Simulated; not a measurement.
# RbZn4As3, PBE: a self-consistent calculation at fixed positions

Program: an electronic-structure code (development build), plane waves with its own PAW datasets. The cell is disordered. It was generated, and needn't be a real material.

## Input

Lengths are in Å, energies in eV and positions fractional. Keys for the starting density, mixing and convergence are left out.

```yaml
crystal:
  lattice:
    - [5.563854, -0.397133, 0.27336]
    - [1.01752, 5.905908, -0.199155]
    - [-0.285897, -0.428229, 5.897076]
  atoms:
    - { symbol: Rb, position: [0.193462, 0.763395, 0.983225] }
    - { symbol: Zn, position: [0.532152, 0.264415, 0.074981] }
    - { symbol: Zn, position: [0.318141, 0.511114, 0.452287] }
    - { symbol: Zn, position: [0.036375, 0.251663, 0.779453] }
    - { symbol: Zn, position: [0.711995, 0.595985, 0.701193] }
    - { symbol: As, position: [0.921627, 0.299475, 0.342269] }
    - { symbol: As, position: [0.695489, 0.732174, 0.284885] }
    - { symbol: As, position: [0.36229, 0.05964, 0.459206] }
kpoints:
  mp_grid: { grid: [3, 3, 3], shift: [0.0, 0.5, 0.0] }
magnetization:
  spin_polarized: false
scf:
  occupations: { method: fermi_dirac }
  lower_state_search: "off"
hamiltonian:
  pseudopotentials: { kind: paw }
  xc: pbe
basis:
  ecutwfc: 420
```

## Result

- Free energy: -31109.5963 eV per cell, -3888.6995 eV per atom (its zero depends on the PAW datasets)
- Energy extrapolated to zero smearing: -31109.5352 eV per cell
- Valence electrons: 102
- k-points at the start of the run: 14
- Spin: not polarised

Electrons near each atom are the smooth valence density's integral over a sphere (radii in Å: Rb 1.40, Zn 1.40, As 1.40). The spheres may overlap, only waves up to 11 Å⁻¹ are summed, and the values aren't ionic charges.

| Atom | Electrons |
|---|---|
| Rb 1 | 7.51 |
| Zn 2 | 10.95 |
| Zn 3 | 11.10 |
| Zn 4 | 11.01 |
| Zn 5 | 11.04 |
| As 6 | 13.84 |
| As 7 | 13.82 |
| As 8 | 13.82 |

Long-wave Fourier components of the smooth valence density, as its integral over the cell times exp(-iG·r), in electrons:

| h k l | d, Å | Re | Im |
|---|---|---|---|
| 0 1 0 | 5.929 | -13.2 | -11.9 |
| 0 0 1 | 5.881 | -18.0 | -14.0 |
| 1 0 0 | 5.557 | -5.97 | 2.54 |
| 0 1 -1 | 4.435 | 2.45 | 3.97 |
| 1 1 0 | 4.270 | -11.9 | -22.0 |
| 1 0 1 | 4.074 | 7.62 | 14.6 |
| 1 0 -1 | 4.005 | -2.90 | -4.92 |
| 0 1 1 | 3.957 | 3.34 | -2.22 |
| 1 -1 0 | 3.869 | 5.71 | -0.23 |
| 1 1 -1 | 3.575 | 6.15 | 11.2 |
| 1 -1 1 | 3.368 | -2.58 | -4.85 |
| 1 1 1 | 3.348 | 21.3 | 17.0 |
| 1 -1 -1 | 3.112 | -5.85 | -13.1 |
| 0 2 0 | 2.965 | -19.9 | -9.76 |

This state isn't known to be the ground state.
